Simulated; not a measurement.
# Cl4Bi2Ag2S2, a composed functional: a self-consistent calculation at fixed positions

Program: an electronic-structure code (development build), plane waves with its own PAW datasets. The cell matches entry 1509234 of the Crystallography Open Database, at 0.994 times its volume per atom.

## Input

Lengths are in Å, energies in eV and positions fractional. Keys for the starting density, mixing and convergence are left out.

```yaml
crystal:
  lattice:
    - [3.963091, 0.0, 0.0]
    - [1.981546, -6.842345, 0.0]
    - [0.0, 0.0, -8.806425]
  atoms:
    - { symbol: Cl, position: [0.34378, 0.31244, 0.43785] }
    - { symbol: Cl, position: [0.65622, 0.68756, 0.93785] }
    - { symbol: Cl, position: [0.65622, 0.68756, 0.56215] }
    - { symbol: Cl, position: [0.34378, 0.31244, 0.06215] }
    - { symbol: Bi, position: [0.29152, 0.41696, 0.75] }
    - { symbol: Bi, position: [0.70848, 0.58304, 0.25] }
    - { symbol: Ag, position: [0.0, 0.0, 0.5] }
    - { symbol: Ag, position: [0.0, 0.0, 0.0] }
    - { symbol: S, position: [0.91903, 0.16194, 0.75] }
    - { symbol: S, position: [0.08097, 0.83806, 0.25] }
kpoints:
  mp_grid: { grid: [3, 2, 1], shift: [0, 0, 0] }
magnetization:
  spin_polarized: false
scf:
  occupations: { method: fermi_dirac, width: 0.0216 }
hamiltonian:
  pseudopotentials: { kind: paw }
  xc:
    exchange: pbe
    correlation: pbe
    exx: { coeff: 0.13, omega: 0.149 }
basis:
  ecutwfc: 420
```

## Result

The hybrid ran on the mesh above. Its free energy and density were then corrected to a 5×3×2 mesh, by adding the change that a PBE run showed between the two meshes.

- Free energy: -46111.6402 eV per cell, -4611.1640 eV per atom (its zero depends on the PAW datasets)
- Valence electrons: 108
- k-points at the start of the run: 4
- Spin: not polarised

Electrons near each atom are the smooth valence density's integral over a sphere (radii in Å: Cl 1.28, Bi 1.40, Ag 1.40, S 1.32). The spheres may overlap, only waves up to 11 Å⁻¹ are summed, and the values aren't ionic charges.

| Atom | Electrons |
|---|---|
| Cl 1 | 6.20 |
| Cl 2 | 6.20 |
| Cl 3 | 6.20 |
| Cl 4 | 6.20 |
| Bi 5 | 12.55 |
| Bi 6 | 12.55 |
| Ag 7 | 17.99 |
| Ag 8 | 17.99 |
| S 9 | 5.39 |
| S 10 | 5.39 |

Long-wave Fourier components of the smooth valence density, as its integral over the cell times exp(-iG·r), in electrons:

| h k l | d, Å | Re | Im |
|---|---|---|---|
| 0 1 0 | 6.842 | 8.56 | 0.00 |
| 0 1 1 | 5.403 | 11.6 | 0.00 |
| 0 1 -1 | 5.403 | -11.6 | 0.00 |
| 0 0 2 | 4.403 | 16.3 | 0.00 |
| 1 0 0 | 3.807 | 20.3 | 0.00 |
| 1 1 0 | 3.807 | 20.3 | 0.00 |
| 0 1 2 | 3.703 | 36.5 | 0.00 |
| 0 1 -2 | 3.703 | 36.5 | 0.00 |
| 1 0 1 | 3.494 | 8.77 | 0.00 |
| 1 0 -1 | 3.494 | -8.77 | 0.00 |
| 1 1 1 | 3.494 | -8.77 | 0.00 |
| 1 1 -1 | 3.494 | 8.77 | 0.00 |
| 0 2 0 | 3.421 | 21.8 | 0.00 |
| 0 2 1 | 3.189 | -5.10 | 0.00 |

This state isn't known to be the ground state.
